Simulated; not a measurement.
# Te6Rb2Mg2Ag2, PBE: a self-consistent calculation at fixed positions

Program: an electronic-structure code (development build), plane waves with its own PAW datasets. The cell is a known structure type with other elements put in, at an estimated volume. It was generated, and needn't be a real material.

## Input

Lengths are in Å, energies in eV and positions fractional. Keys for the starting density, mixing and convergence are left out.

```yaml
crystal:
  lattice:
    - [8.817229, 0.0, 0.0]
    - [0.0, 4.132368, 0.0]
    - [-3.900863, 0.0, 9.913065]
  atoms:
    - { symbol: Te, position: [0.09686, 0.75, 0.86516] }
    - { symbol: Te, position: [0.90314, 0.25, 0.13484] }
    - { symbol: Rb, position: [0.74309, 0.25, 0.71155] }
    - { symbol: Rb, position: [0.25691, 0.75, 0.28845] }
    - { symbol: Te, position: [0.45401, 0.25, 0.1274] }
    - { symbol: Te, position: [0.54599, 0.75, 0.8726] }
    - { symbol: Mg, position: [0.69567, 0.75, 0.16492] }
    - { symbol: Mg, position: [0.30433, 0.25, 0.83508] }
    - { symbol: Te, position: [0.73584, 0.75, 0.4349] }
    - { symbol: Te, position: [0.26416, 0.25, 0.5651] }
    - { symbol: Ag, position: [0.07244, 0.75, 0.60204] }
    - { symbol: Ag, position: [0.92756, 0.25, 0.39796] }
kpoints:
  mp_grid: { grid: [3, 4, 2], shift: [0.0, 0.0, 0.5] }
magnetization:
  spin_polarized: false
scf:
  occupations: { method: fermi_dirac }
  lower_state_search: "off"
hamiltonian:
  pseudopotentials: { kind: paw }
  xc: pbe
basis:
  ecutwfc: 420
```

## Result

- Free energy: -67448.3059 eV per cell, -5620.6922 eV per atom (its zero depends on the PAW datasets)
- Energy extrapolated to zero smearing: -67448.1495 eV per cell
- Valence electrons: 172
- k-points at the start of the run: 9
- Spin: not polarised

Electrons near each atom are the smooth valence density's integral over a sphere (radii in Å: Te 1.40, Rb 1.40, Mg 1.40, Ag 1.40). The spheres may overlap, only waves up to 11 Å⁻¹ are summed, and the values aren't ionic charges.

| Atom | Electrons |
|---|---|
| Te 1 | 14.12 |
| Te 2 | 14.12 |
| Rb 3 | 7.48 |
| Rb 4 | 7.48 |
| Te 5 | 14.10 |
| Te 6 | 14.10 |
| Mg 7 | 9.00 |
| Mg 8 | 9.00 |
| Te 9 | 14.15 |
| Te 10 | 14.15 |
| Ag 11 | 18.13 |
| Ag 12 | 18.13 |

Long-wave Fourier components of the smooth valence density, as its integral over the cell times exp(-iG·r), in electrons:

| h k l | d, Å | Re | Im |
|---|---|---|---|
| 0 0 1 | 9.913 | -9.98 | 0.00 |
| 1 0 0 | 8.205 | 18.5 | 0.00 |
| 1 0 -1 | 7.899 | -57.3 | 0.00 |
| 1 0 1 | 5.420 | -1.64 | 0.00 |
| 1 0 -2 | 5.160 | 13.3 | 0.00 |
| 0 0 2 | 4.957 | 3.24 | 0.00 |
| 2 0 -1 | 4.403 | -8.75 | 0.00 |
| 2 0 0 | 4.102 | -0.49 | 0.00 |
| 2 0 -2 | 3.950 | -1.68 | 0.00 |
| 0 1 1 | 3.814 | -17.8 | 0.00 |
| 0 1 -1 | 3.814 | 17.8 | 0.00 |
| 1 1 0 | 3.691 | -7.11 | 0.00 |
| 1 -1 0 | 3.691 | 7.11 | 0.00 |
| 1 0 2 | 3.687 | 2.95 | 0.00 |

This state isn't known to be the ground state.
